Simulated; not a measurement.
# DyS, r2SCAN: a self-consistent calculation at fixed positions

Program: an electronic-structure code (development build), plane waves with its own PAW datasets. The cell is a known structure type with other elements put in, at an estimated volume. It was generated, and needn't be a real material.

## Input

Lengths are in Å, energies in eV and positions fractional. Keys for the starting density, mixing and convergence are left out.

```yaml
crystal:
  lattice:
    - [0.0, 2.87268097, 2.87268097]
    - [2.87268097, 0.0, 2.87268097]
    - [2.87268097, 2.87268097, 0.0]
  symmetry: { detect: false, time_reversal: true }
  atoms:
    - { symbol: Dy, position: [0.0, 0.0, 0.0], spin: 4.0 }
    - { symbol: S, position: [0.5, 0.5, 0.5] }
kpoints:
  mp_grid: { grid: [5, 5, 5], shift: [0.0, 0.0, 0.0] }
magnetization:
  spin_polarized: true
scf:
  occupations: { method: fermi_dirac, width: 0.0113 }
hamiltonian:
  pseudopotentials: { kind: paw }
  xc: r2scan
basis:
  ecutwfc: 500
```

## Result

- Free energy: -11528.7855 eV per cell, -5764.3928 eV per atom (its zero depends on the PAW datasets)
- Energy extrapolated to zero smearing: -11528.7847 eV per cell
- Valence electrons: 26
- k-points at the start of the run: 63
- Spin: collinear
- Total spin moment of the cell: about 4.4 μB

Electrons near each atom are the smooth valence density's integral over a sphere (radii in Å: Dy 1.40, S 1.32). The spheres may overlap, only waves up to 11 Å⁻¹ are summed, and the values aren't ionic charges. The spin moments are the program's own, from other spheres that don't overlap.

| Atom | Electrons | Spin moment, μB |
|---|---|---|
| Dy 1 | 17.83 | 4.40 |
| S 2 | 5.44 | -0.03 |

Long-wave Fourier components of the smooth valence density, as its integral over the cell times exp(-iG·r), in electrons:

| h k l | d, Å | Re | Im |
|---|---|---|---|
| 0 0 1 | 3.317 | 10.4 | 0.00 |
| 0 1 0 | 3.317 | 10.4 | 0.00 |
| 1 0 0 | 3.317 | 10.4 | 0.00 |
| 1 1 1 | 3.317 | 10.4 | 0.00 |
| 0 1 1 | 2.873 | 14.8 | 0.00 |
| 1 0 1 | 2.873 | 14.8 | 0.00 |
| 1 1 0 | 2.873 | 14.8 | 0.00 |
| 0 1 -1 | 2.031 | 9.71 | 0.00 |
| 1 0 -1 | 2.031 | 9.72 | 0.00 |
| 1 1 2 | 2.031 | 9.70 | 0.00 |
| 1 2 1 | 2.031 | 9.72 | 0.00 |
| 1 -1 0 | 2.031 | 9.70 | 0.00 |
| 2 1 1 | 2.031 | 9.72 | 0.00 |
| 1 1 -1 | 1.732 | 6.92 | 0.00 |

This state isn't known to be the ground state. An open f shell has many self-consistent states, and a run often ends in a higher one.
